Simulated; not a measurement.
# ZnAl2Se4, r2SCAN: a self-consistent calculation at fixed positions

Program: an electronic-structure code (development build), plane waves with its own PAW datasets. The cell is a slab in vacuum. It was generated, and needn't be a real material.

## Input

Lengths are in Å, energies in eV and positions fractional. Keys for the starting density, mixing and convergence are left out.

```yaml
crystal:
  lattice:
    - [5.454009, 0.0, 0.0]
    - [2.722896, -5.943077, 0.0]
    - [0.0, 0.0, 17.462037]
  atoms:
    - { symbol: Zn, position: [0.045184, 0.913691, 0.049332] }
    - { symbol: Al, position: [0.905209, 0.109847, 0.25633] }
    - { symbol: Se, position: [0.226966, 0.030833, 0.160791] }
    - { symbol: Se, position: [0.523967, 0.435107, 0.217849] }
    - { symbol: Se, position: [0.64569, 0.20771, 0.00869] }
    - { symbol: Se, position: [0.952727, 0.612498, 0.089359] }
    - { symbol: Al, position: [0.628538, 0.727375, 0.19827] }
kpoints:
  mp_grid: { grid: [4, 3, 1], shift: [0.0, 0.5, 0.0] }
magnetization:
  spin_polarized: false
scf:
  occupations: { method: gaussian, width: 0.0819 }
  lower_state_search: "off"
hamiltonian:
  pseudopotentials: { kind: paw }
  xc: r2scan
basis:
  ecutwfc: 500
```

## Result

- Free energy: -26317.9644 eV per cell, -3759.7092 eV per atom (its zero depends on the PAW datasets)
- Energy extrapolated to zero smearing: -26317.9488 eV per cell
- Valence electrons: 82
- k-points at the start of the run: 7
- Spin: not polarised

Electrons near each atom are the smooth valence density's integral over a sphere (radii in Å: Zn 1.40, Al 1.40, Se 1.40). The spheres may overlap, only waves up to 11 Å⁻¹ are summed, and the values aren't ionic charges.

| Atom | Electrons |
|---|---|
| Zn 1 | 11.28 |
| Al 2 | 1.93 |
| Se 3 | 15.20 |
| Se 4 | 15.13 |
| Se 5 | 14.76 |
| Se 6 | 14.95 |
| Al 7 | 2.14 |

Long-wave Fourier components of the smooth valence density, as its integral over the cell times exp(-iG·r), in electrons:

| h k l | d, Å | Re | Im |
|---|---|---|---|
| 0 0 1 | 17.462 | 52.8 | -47.1 |
| 0 0 2 | 8.731 | 6.07 | -42.9 |
| 0 1 0 | 5.943 | 3.91 | -6.92 |
| 0 0 3 | 5.821 | -4.93 | -12.1 |
| 0 1 1 | 5.626 | 6.40 | -0.05 |
| 0 1 -1 | 5.626 | 9.26 | -5.57 |
| 1 0 0 | 4.958 | 3.11 | 2.60 |
| 1 1 0 | 4.956 | 18.8 | 7.67 |
| 0 1 2 | 4.913 | 17.0 | -2.20 |
| 0 1 -2 | 4.913 | 4.91 | 3.84 |
| 1 0 1 | 4.770 | 4.21 | 7.01 |
| 1 0 -1 | 4.770 | 15.8 | 3.25 |
| 1 1 1 | 4.768 | 3.95 | 1.16 |
| 1 1 -1 | 4.768 | 13.7 | 20.7 |

This state isn't known to be the ground state.
